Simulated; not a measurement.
# Br2Sc2Mn2P2Li2, BLYP: a self-consistent calculation at fixed positions

Program: an electronic-structure code (development build), plane waves with its own PAW datasets. The cell is a stack of two films. It was generated, and needn't be a real material.

## Input

Lengths are in Å, energies in eV and positions fractional. Keys for the starting density, mixing and convergence are left out.

```yaml
crystal:
  lattice:
    - [6.017641, -0.012173, -0.00813]
    - [-0.008527, 4.255063, -0.007103]
    - [-0.012024, -0.014995, 8.944626]
  atoms:
    - { symbol: Br, position: [0.104817, 0.250661, 0.115191] }
    - { symbol: Br, position: [0.600431, 0.747117, 0.373654] }
    - { symbol: Sc, position: [0.603828, 0.146243, 0.126837] }
    - { symbol: Sc, position: [0.154017, 0.742588, 0.376606] }
    - { symbol: Mn, position: [0.646056, 0.164138, 0.854656] }
    - { symbol: Mn, position: [0.602917, 0.603328, 0.644207] }
    - { symbol: P, position: [0.432725, 0.083539, 0.658535] }
    - { symbol: P, position: [0.912513, 0.647364, 0.895084] }
    - { symbol: Li, position: [0.176004, 0.052055, 0.890705] }
    - { symbol: Li, position: [0.16178, 0.666597, 0.651406] }
kpoints:
  mp_grid: { grid: [3, 4, 2], shift: [0.5, 0.5, 0.5] }
magnetization:
  spin_polarized: false
scf:
  occupations: { method: fermi_dirac, width: 0.0175 }
  lower_state_search: "off"
hamiltonian:
  pseudopotentials: { kind: paw }
  xc: blyp
basis:
  ecutwfc: 420
```

## Result

- Free energy: -19615.1477 eV per cell, -1961.5148 eV per atom (its zero depends on the PAW datasets)
- Energy extrapolated to zero smearing: -19615.1426 eV per cell
- Valence electrons: 82
- k-points at the start of the run: 12
- Spin: not polarised

Electrons near each atom are the smooth valence density's integral over a sphere (radii in Å: Br 1.40, Sc 1.40, Mn 1.40, P 1.39, Li 1.40). The spheres may overlap, only waves up to 11 Å⁻¹ are summed, and the values aren't ionic charges.

| Atom | Electrons |
|---|---|
| Br 1 | 6.13 |
| Br 2 | 6.18 |
| Sc 3 | 9.50 |
| Sc 4 | 9.39 |
| Mn 5 | 14.53 |
| Mn 6 | 14.42 |
| P 7 | 4.76 |
| P 8 | 4.31 |
| Li 9 | 3.06 |
| Li 10 | 2.83 |

Long-wave Fourier components of the smooth valence density, as its integral over the cell times exp(-iG·r), in electrons:

| h k l | d, Å | Re | Im |
|---|---|---|---|
| 0 0 1 | 8.945 | 1.77 | 10.3 |
| 1 0 0 | 6.018 | -19.1 | 12.8 |
| 1 0 -1 | 4.999 | 15.8 | 19.4 |
| 1 0 1 | 4.987 | -9.07 | -4.19 |
| 0 0 2 | 4.472 | -6.30 | 0.28 |
| 0 1 0 | 4.255 | 2.82 | 0.47 |
| 0 1 -1 | 3.847 | 10.4 | -21.0 |
| 0 1 1 | 3.837 | 14.9 | -29.3 |
| 1 0 -2 | 3.594 | 4.20 | -13.3 |
| 1 0 2 | 3.585 | 7.53 | 6.38 |
| 1 -1 0 | 3.481 | -10.7 | -6.95 |
| 1 1 0 | 3.468 | 5.27 | 6.17 |
| 1 -1 1 | 3.245 | -6.54 | 2.82 |
| 1 -1 -1 | 3.243 | -15.4 | -5.28 |

This state isn't known to be the ground state.
